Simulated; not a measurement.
# CaAl2Ge2C2H4Hg2F2, r2SCAN: a self-consistent calculation at fixed positions

Program: an electronic-structure code (development build), plane waves with its own PAW datasets. The cell is a stack of two films. It was generated, and needn't be a real material.

## Input

Lengths are in Å, energies in eV and positions fractional. Keys for the starting density, mixing and convergence are left out.

```yaml
crystal:
  lattice:
    - [7.18022, -0.089251, 0.01541]
    - [-0.053275, 4.162219, -0.024596]
    - [0.020211, -0.054044, 9.288174]
  atoms:
    - { symbol: Ca, position: [0.62333, 0.740117, 0.341101] }
    - { symbol: Al, position: [0.25301, 0.243231, 0.20388] }
    - { symbol: Al, position: [0.990575, 0.743418, 0.065666] }
    - { symbol: Ge, position: [0.891297, 0.24494, 0.202796] }
    - { symbol: Ge, position: [0.363538, 0.760785, 0.068074] }
    - { symbol: C, position: [0.628666, 0.365939, 0.646976] }
    - { symbol: C, position: [0.182571, 0.873066, 0.793852] }
    - { symbol: H, position: [0.600925, 0.113681, 0.62191] }
    - { symbol: H, position: [0.20577, 0.608137, 0.829532] }
    - { symbol: H, position: [0.650911, 0.395202, 0.759354] }
    - { symbol: H, position: [0.155307, 0.894188, 0.678064] }
    - { symbol: Hg, position: [0.844262, 0.493943, 0.559123] }
    - { symbol: Hg, position: [0.959915, 0.993877, 0.886812] }
    - { symbol: F, position: [0.471661, 0.551482, 0.600709] }
    - { symbol: F, position: [0.332497, 0.036045, 0.840155] }
kpoints:
  mp_grid: { grid: [3, 4, 2], shift: [0.0, 0.0, 0.5] }
magnetization:
  spin_polarized: false
scf:
  occupations: { method: fermi_dirac }
  lower_state_search: "off"
hamiltonian:
  pseudopotentials: { kind: paw }
  xc: r2scan
basis:
  ecutwfc: 500
```

## Result

- Free energy: -41339.2186 eV per cell, -2755.9479 eV per atom (its zero depends on the PAW datasets)
- Energy extrapolated to zero smearing: -41339.1300 eV per cell
- Valence electrons: 110
- k-points at the start of the run: 12
- Spin: not polarised

Electrons near each atom are the smooth valence density's integral over a sphere (radii in Å: Ca 1.40, Al 1.40, Ge 1.40, C 1.06, H 0.66, Hg 1.40, F 0.96). The spheres may overlap, only waves up to 11 Å⁻¹ are summed, and the values aren't ionic charges.

| Atom | Electrons |
|---|---|
| Ca 1 | 8.38 |
| Al 2 | 1.97 |
| Al 3 | 3.08 |
| Ge 4 | 12.97 |
| Ge 5 | 12.88 |
| C 6 | 4.80 |
| C 7 | 4.97 |
| H 8 | 0.89 |
| H 9 | 0.80 |
| H 10 | 0.91 |
| H 11 | 0.87 |
| Hg 12 | 18.99 |
| Hg 13 | 19.16 |
| F 14 | 6.79 |
| F 15 | 6.90 |

Long-wave Fourier components of the smooth valence density, as its integral over the cell times exp(-iG·r), in electrons:

| h k l | d, Å | Re | Im |
|---|---|---|---|
| 0 0 1 | 9.288 | 7.27 | 9.30 |
| 1 0 0 | 7.178 | 14.0 | 13.9 |
| 1 0 1 | 5.691 | 14.7 | -19.3 |
| 1 0 -1 | 5.668 | 3.91 | -29.7 |
| 0 0 2 | 4.644 | 2.97 | -8.14 |
| 0 1 0 | 4.161 | 0.80 | 7.53 |
| 1 0 2 | 3.906 | 3.29 | 11.3 |
| 1 0 -2 | 3.892 | -6.47 | -8.94 |
| 0 1 -1 | 3.814 | 35.6 | -1.00 |
| 0 1 1 | 3.781 | 32.7 | 10.3 |
| 1 -1 0 | 3.640 | -3.01 | 0.52 |
| 2 0 0 | 3.589 | 7.51 | 34.6 |
| 1 1 0 | 3.561 | 24.2 | -32.1 |
| 1 -1 1 | 3.403 | 25.4 | 24.2 |

This state isn't known to be the ground state.
